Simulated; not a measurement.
# Os8U4, PBE +U: a self-consistent calculation at fixed positions

Program: an electronic-structure code (development build), plane waves with its own PAW datasets. The cell matches entry 1541227 of the Crystallography Open Database, at 1.023 times its volume per atom.

## Input

Lengths are in Å, energies in eV and positions fractional. Keys for the starting density, mixing and convergence are left out.

```yaml
crystal:
  lattice:
    - [0.0, 3.78516446, 3.78516446]
    - [7.57032893, 0.0, 7.57032893]
    - [3.78516446, 3.78516446, 0.0]
  atoms:
    - { symbol: Os, position: [0.625, 0.3125, 0.625], spin: 2.0 }
    - { symbol: Os, position: [0.625, 0.8125, 0.625], spin: 2.0 }
    - { symbol: Os, position: [0.125, 0.3125, 0.625], spin: 2.0 }
    - { symbol: Os, position: [0.125, 0.8125, 0.625], spin: 2.0 }
    - { symbol: Os, position: [0.625, 0.3125, 0.125], spin: 2.0 }
    - { symbol: Os, position: [0.625, 0.8125, 0.125], spin: 2.0 }
    - { symbol: Os, position: [0.625, 0.0625, 0.625], spin: 2.0 }
    - { symbol: Os, position: [0.625, 0.5625, 0.625], spin: 2.0 }
    - { symbol: U, position: [0.0, 0.0, 0.0], spin: 2.0 }
    - { symbol: U, position: [0.0, 0.5, 0.0], spin: 2.0 }
    - { symbol: U, position: [0.25, 0.125, 0.25], spin: 2.0 }
    - { symbol: U, position: [0.25, 0.625, 0.25], spin: 2.0 }
kpoints:
  mp_grid: { grid: [4, 2, 4], shift: [0.0, 0.5, 0.0] }
magnetization:
  spin_polarized: true
scf:
  occupations: { method: fermi_dirac, width: 0.043 }
hamiltonian:
  pseudopotentials: { kind: paw }
  xc: pbe
  hubbard:
    projectors: all-electron-ortho-atomic
    sites:
      - { species: Os, l: d, u_eff: 1.92 }
      - { species: U, l: f, u_eff: 6.68 }
basis:
  ecutwfc: 420
```

## Result

- Free energy: -147410.8545 eV per cell, -12284.2379 eV per atom (its zero depends on the PAW datasets)
- Energy extrapolated to zero smearing: -147410.8183 eV per cell
- Valence electrons: 184
- k-points at the start of the run: 16 (the crystal's symmetry wasn't imposed)
- Spin: collinear
- Total spin moment of the cell: about 7.7 μB

Electrons near each atom are the smooth valence density's integral over a sphere (radii in Å: Os 1.40, U 1.40). The spheres may overlap, only waves up to 11 Å⁻¹ are summed, and the values aren't ionic charges. The spin moments are the program's own, from other spheres that don't overlap.

| Atom | Electrons | Spin moment, μB |
|---|---|---|
| Os 1 | 15.11 | -0.17 |
| Os 2 | 15.11 | -0.17 |
| Os 3 | 15.11 | -0.17 |
| Os 4 | 15.11 | -0.17 |
| Os 5 | 15.12 | -0.12 |
| Os 6 | 15.12 | -0.12 |
| Os 7 | 15.12 | -0.09 |
| Os 8 | 15.12 | -0.09 |
| U 9 | 10.89 | 2.04 |
| U 10 | 10.89 | 2.04 |
| U 11 | 10.89 | 2.04 |
| U 12 | 10.89 | 2.04 |

Long-wave Fourier components of the smooth valence density, as the integral over the cell of the density times exp(-iG·r), in electrons:

| h k l | d, Å | Re | Im |
|---|---|---|---|
| 0 2 0 | 4.371 | -17.0 | 17.0 |
| 1 2 1 | 4.371 | -17.0 | -17.0 |
| 0 0 1 | 4.371 | -17.0 | 17.0 |
| 1 0 0 | 4.371 | -17.0 | 17.0 |
| 1 4 1 | 2.676 | 17.1 | -0.01 |
| 0 2 -1 | 2.676 | 17.0 | 0.00 |
| 1 -2 0 | 2.676 | 17.1 | -0.01 |
| 1 2 2 | 2.676 | 17.1 | -0.01 |
| 2 2 1 | 2.676 | 17.1 | -0.02 |
| 1 0 -1 | 2.676 | 17.1 | -0.01 |
| 1 4 0 | 2.283 | 24.1 | 24.1 |
| 0 4 1 | 2.283 | 24.0 | 24.0 |
| 1 4 2 | 2.283 | 24.1 | -24.1 |
| 2 4 1 | 2.283 | 24.1 | -24.0 |

This state isn't known to be the ground state. An open f shell has many self-consistent states, and a run often ends in a higher one.
